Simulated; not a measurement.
# V2P2Na2O10, RPBE: a self-consistent calculation at fixed positions

Program: an electronic-structure code (development build), plane waves with its own PAW datasets. The cell matches entry 1001468 of the Crystallography Open Database, at 0.984 times its volume per atom.

## Input

Lengths are in Å, energies in eV and positions fractional. Keys for the starting density, mixing and convergence are left out.

```yaml
crystal:
  lattice:
    - [6.493403, 0.0, 0.0]
    - [0.0, 8.417378, 0.0]
    - [-3.020065, 0.0, 6.407223]
  atoms:
    - { symbol: V, position: [0.7464, 0.2617, 0.0285] }
    - { symbol: V, position: [0.2536, 0.7617, 0.9715] }
    - { symbol: P, position: [0.2495, 0.4344, 0.2487] }
    - { symbol: P, position: [0.7505, 0.9344, 0.7513] }
    - { symbol: Na, position: [0.2473, 0.4129, 0.7167] }
    - { symbol: Na, position: [0.7527, 0.9129, 0.2833] }
    - { symbol: O, position: [0.7486, 0.1793, 0.7472] }
    - { symbol: O, position: [0.2514, 0.6793, 0.2528] }
    - { symbol: O, position: [0.8479, 0.0392, 0.1301] }
    - { symbol: O, position: [0.1521, 0.5392, 0.8699] }
    - { symbol: O, position: [0.0612, 0.3282, 0.0919] }
    - { symbol: O, position: [0.9388, 0.8282, 0.9081] }
    - { symbol: O, position: [0.6439, 0.463, 0.8664] }
    - { symbol: O, position: [0.3561, 0.963, 0.1336] }
    - { symbol: O, position: [0.4282, 0.1793, 0.8994] }
    - { symbol: O, position: [0.5718, 0.6793, 0.1006] }
kpoints:
  mp_grid: { grid: [3, 2, 3], shift: [0.5, 0.5, 0.0] }
magnetization:
  spin_polarized: false
scf:
  occupations: { method: fermi_dirac }
  lower_state_search: "off"
hamiltonian:
  pseudopotentials: { kind: paw }
  xc: rpbe
basis:
  ecutwfc: 420
```

## Result

- Free energy: -16008.4702 eV per cell, -1000.5294 eV per atom (its zero depends on the PAW datasets)
- Energy extrapolated to zero smearing: -16008.2953 eV per cell
- Valence electrons: 114
- k-points at the start of the run: 5
- Spin: not polarised

Electrons near each atom are the smooth valence density's integral over a sphere (radii in Å: V 1.40, P 1.39, Na 1.40, O 0.95). The spheres may overlap, only waves up to 11 Å⁻¹ are summed, and the values aren't ionic charges.

| Atom | Electrons |
|---|---|
| V 1 | 12.35 |
| V 2 | 12.35 |
| P 3 | 5.28 |
| P 4 | 5.28 |
| Na 5 | 8.83 |
| Na 6 | 8.83 |
| O 7 | 5.42 |
| O 8 | 5.42 |
| O 9 | 5.52 |
| O 10 | 5.52 |
| O 11 | 5.81 |
| O 12 | 5.81 |
| O 13 | 5.38 |
| O 14 | 5.38 |
| O 15 | 5.38 |
| O 16 | 5.38 |

Long-wave Fourier components of the smooth valence density, as the integral over the cell of the density times exp(-iG·r), in electrons:

| h k l | d, Å | Re | Im |
|---|---|---|---|
| 0 0 1 | 6.407 | 53.2 | 0.00 |
| 1 0 0 | 5.874 | -0.82 | 0.00 |
| 1 0 -1 | 5.709 | -1.86 | 0.00 |
| 0 1 1 | 5.098 | 12.4 | -12.7 |
| 0 1 -1 | 5.098 | -12.4 | 12.7 |
| 1 1 0 | 4.817 | 16.2 | 22.0 |
| 1 -1 0 | 4.817 | -16.2 | 22.0 |
| 1 1 -1 | 4.724 | 30.1 | -4.00 |
| 1 -1 -1 | 4.724 | -30.1 | -4.00 |
| 0 2 0 | 4.209 | -9.14 | 11.6 |
| 1 0 1 | 3.627 | 3.51 | 0.00 |
| 0 2 1 | 3.518 | -16.4 | 0.46 |
| 0 2 -1 | 3.518 | -16.4 | 0.46 |
| 1 0 -2 | 3.511 | -1.67 | 0.00 |

This state isn't known to be the ground state.
